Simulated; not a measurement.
# N2F4Sn4, RPBE with spin-orbit coupling: a self-consistent calculation at fixed positions

Program: an electronic-structure code (development build), plane waves with its own PAW datasets. The cell is a known structure type with other elements put in, at an estimated volume. It was generated, and needn't be a real material.

## Input

Lengths are in Å, energies in eV and positions fractional. Keys for the starting density, mixing and convergence are left out.

```yaml
crystal:
  lattice:
    - [4.692897, 4.077005, 0.0]
    - [4.692897, -4.077005, 0.0]
    - [0.704126, 0.0, -5.074397]
  atoms:
    - { symbol: "N", position: [0.392, 0.392, 0.697] }
    - { symbol: "N", position: [0.608, 0.608, 0.303] }
    - { symbol: F, position: [0.854, 0.496, 0.801] }
    - { symbol: F, position: [0.504, 0.146, 0.199] }
    - { symbol: F, position: [0.146, 0.504, 0.199] }
    - { symbol: F, position: [0.496, 0.854, 0.801] }
    - { symbol: Sn, position: [0.2964, 0.7036, 0.5] }
    - { symbol: Sn, position: [0.7036, 0.2964, 0.5] }
    - { symbol: Sn, position: [0.2167, 0.2167, 0.9857] }
    - { symbol: Sn, position: [0.7833, 0.7833, 0.0143] }
kpoints:
  mp_grid: { grid: [3, 3, 4], shift: [0.5, 0.5, 0.5] }
magnetization:
  noncollinear: true
  spin_orbit: true
scf:
  occupations: { method: fermi_dirac, width: 0.0141 }
hamiltonian:
  pseudopotentials: { kind: paw_fr }
  xc: rpbe
basis:
  ecutwfc: 420
```

## Result

- Free energy: -28151.1667 eV per cell, -2815.1167 eV per atom (its zero depends on the PAW datasets)
- Energy extrapolated to zero smearing: -28151.1649 eV per cell
- Valence electrons: 94
- k-points at the start of the run: 12
- Spin: spinor wavefunctions, with every site's spin moment under 0.01 μB

Electrons near each atom are the smooth valence density's integral over a sphere (radii in Å: N 1.02, F 0.96, Sn 1.40). The spheres may overlap, only waves up to 11 Å⁻¹ are summed, and the values aren't ionic charges.

| Atom | Electrons |
|---|---|
| N 1 | 4.83 |
| N 2 | 4.83 |
| F 3 | 6.69 |
| F 4 | 6.69 |
| F 5 | 6.69 |
| F 6 | 6.69 |
| Sn 7 | 12.17 |
| Sn 8 | 12.17 |
| Sn 9 | 12.19 |
| Sn 10 | 12.19 |

Long-wave Fourier components of the smooth valence density, as its integral over the cell times exp(-iG·r), in electrons:

| h k l | d, Å | Re | Im |
|---|---|---|---|
| 0 1 0 | 6.130 | -14.3 | 0.00 |
| 1 0 0 | 6.130 | -14.3 | 0.00 |
| 0 0 1 | 5.074 | 5.14 | 0.00 |
| 1 1 0 | 4.648 | -11.1 | 0.00 |
| 0 1 1 | 4.096 | 8.14 | 0.00 |
| 1 0 1 | 4.096 | 8.14 | 0.00 |
| 1 -1 0 | 4.077 | -3.67 | 0.00 |
| 0 1 -1 | 3.746 | 12.3 | 0.00 |
| 1 0 -1 | 3.746 | 12.3 | 0.00 |
| 1 1 1 | 3.689 | -29.0 | 0.00 |
| 1 1 -1 | 3.215 | -48.3 | 0.00 |
| 1 -1 1 | 3.178 | 24.3 | 0.00 |
| 1 -1 -1 | 3.178 | 24.3 | 0.00 |
| 0 2 0 | 3.065 | -19.0 | 0.00 |

This state isn't known to be the ground state.
